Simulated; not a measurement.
# S4Mo2, PBE0: a self-consistent calculation at fixed positions

Program: an electronic-structure code (development build), plane waves with its own PAW datasets. The cell is a known structure type with other elements put in, then strained and with its atoms displaced. It was generated, and needn't be a real material.

## Input

Lengths are in Å, energies in eV and positions fractional. Keys for the starting density, mixing and convergence are left out.

```yaml
crystal:
  lattice:
    - [1.624943, 2.687584, -0.002298]
    - [-1.597302, 2.671625, -0.045482]
    - [0.169425, -0.108228, 12.124087]
  atoms:
    - { symbol: S, position: [0.325464, 0.422405, 0.610512] }
    - { symbol: S, position: [0.642716, 0.689116, 0.118231] }
    - { symbol: S, position: [0.238005, 0.400637, 0.888425] }
    - { symbol: S, position: [0.649568, 0.634397, 0.399033] }
    - { symbol: Mo, position: [0.29676, 0.337001, 0.258742] }
    - { symbol: Mo, position: [0.756809, 0.589557, 0.756987] }
kpoints:
  mp_grid: { grid: [4, 4, 1], shift: [0, 0, 0] }
magnetization:
  spin_polarized: false
scf:
  occupations: { method: fermi_dirac, width: 0.0636 }
hamiltonian:
  pseudopotentials: { kind: paw }
  xc: pbe0
basis:
  ecutwfc: 420
```

## Result

The hybrid ran on the mesh above. Its free energy and density were then corrected to a 6×7×2 mesh, by adding the change that a PBE run showed between the two meshes.

- Free energy: -13528.3778 eV per cell, -2254.7296 eV per atom (its zero depends on the PAW datasets)
- Valence electrons: 52
- k-points at the start of the run: 10
- Spin: not polarised

Electrons near each atom are the smooth valence density's integral over a sphere (radii in Å: S 1.32, Mo 1.40). The spheres may overlap, only waves up to 11 Å⁻¹ are summed, and the values aren't ionic charges.

| Atom | Electrons |
|---|---|
| S 1 | 5.34 |
| S 2 | 5.35 |
| S 3 | 5.60 |
| S 4 | 5.36 |
| Mo 5 | 12.64 |
| Mo 6 | 12.90 |

Long-wave Fourier components of the smooth valence density, as its integral over the cell times exp(-iG·r), in electrons:

| h k l | d, Å | Re | Im |
|---|---|---|---|
| 0 0 1 | 12.119 | -0.57 | 0.10 |
| 0 0 2 | 6.060 | -20.0 | 2.12 |
| 0 0 3 | 4.040 | -0.82 | -0.08 |
| 0 0 4 | 3.030 | 5.36 | -2.08 |
| 1 0 0 | 2.774 | -5.25 | -0.43 |
| 0 1 0 | 2.748 | -15.5 | -0.87 |
| 1 0 1 | 2.712 | -7.48 | 3.78 |
| 0 1 -1 | 2.699 | 6.25 | 3.64 |
| 1 0 -1 | 2.695 | 9.48 | -3.12 |
| 1 1 0 | 2.679 | -11.1 | -0.69 |
| 0 1 1 | 2.661 | -5.06 | -2.67 |
| 1 1 -1 | 2.626 | -6.90 | -1.25 |
| 1 1 1 | 2.606 | 4.38 | 0.09 |
| 1 0 2 | 2.536 | 1.20 | 0.60 |

This state isn't known to be the ground state.
